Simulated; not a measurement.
# In2Co3S2, a composed functional: a self-consistent calculation at fixed positions

Program: an electronic-structure code (development build), plane waves with its own PAW datasets. The cell matches entry 7221270 of the Crystallography Open Database, at 1.041 times its volume per atom.

## Input

Lengths are in Å, energies in eV and positions fractional. Keys for the starting density, mixing and convergence are left out.

```yaml
crystal:
  lattice:
    - [5.56663684, 0.0, 0.0]
    - [2.95892827, 4.7151079, 0.0]
    - [2.95892827, 1.63644794, 4.42201608]
  atoms:
    - { symbol: In, position: [0.0, 0.0, 0.0] }
    - { symbol: Co, position: [0.5, 0.0, 0.0] }
    - { symbol: Co, position: [0.0, 0.5, 0.0] }
    - { symbol: Co, position: [0.0, 0.0, 0.5] }
    - { symbol: S, position: [0.279, 0.279, 0.279] }
    - { symbol: S, position: [0.721, 0.721, 0.721] }
    - { symbol: In, position: [0.5, 0.5, 0.5] }
kpoints:
  mp_grid: { grid: [4, 4, 4], shift: [0.0, 0.0, 0.0] }
magnetization:
  spin_polarized: false
scf:
  occupations: { method: tetrahedron }
  lower_state_search: "off"
hamiltonian:
  pseudopotentials: { kind: paw }
  xc: { exchange: rpw86, correlation: none }
basis:
  ecutwfc: 420
```

## Result

- Free energy: -28301.2057 eV per cell, -4043.0294 eV per atom (its zero depends on the PAW datasets)
- Valence electrons: 89
- k-points at the start of the run: 13
- Spin: not polarised

Electrons near each atom are the smooth valence density's integral over a sphere (radii in Å: In 1.40, Co 1.39, S 1.32). The spheres may overlap, only waves up to 11 Å⁻¹ are summed, and the values aren't ionic charges.

| Atom | Electrons |
|---|---|
| In 1 | 11.46 |
| Co 2 | 17.01 |
| Co 3 | 17.01 |
| Co 4 | 17.01 |
| S 5 | 5.57 |
| S 6 | 5.57 |
| In 7 | 11.56 |

Long-wave Fourier components of the smooth valence density, as its integral over the cell times exp(-iG·r), in electrons:

| h k l | d, Å | Re | Im |
|---|---|---|---|
| 1 1 1 | 4.616 | -40.1 | 0.00 |
| 0 0 1 | 4.422 | 13.2 | 0.00 |
| 1 0 0 | 4.422 | 13.2 | 0.00 |
| 0 1 0 | 4.422 | 13.2 | 0.00 |
| 1 1 0 | 3.870 | -2.70 | 0.00 |
| 1 0 1 | 3.870 | -2.70 | 0.00 |
| 0 1 1 | 3.870 | -2.70 | 0.00 |
| 1 1 2 | 2.780 | 5.32 | 0.00 |
| 2 1 1 | 2.780 | 5.32 | 0.00 |
| 1 2 1 | 2.780 | 5.32 | 0.00 |
| 0 1 -1 | 2.694 | 5.98 | 0.00 |
| 1 0 -1 | 2.694 | 5.98 | 0.00 |
| 1 -1 0 | 2.694 | 5.98 | 0.00 |
| 2 2 1 | 2.382 | 8.29 | 0.00 |

This state isn't known to be the ground state.
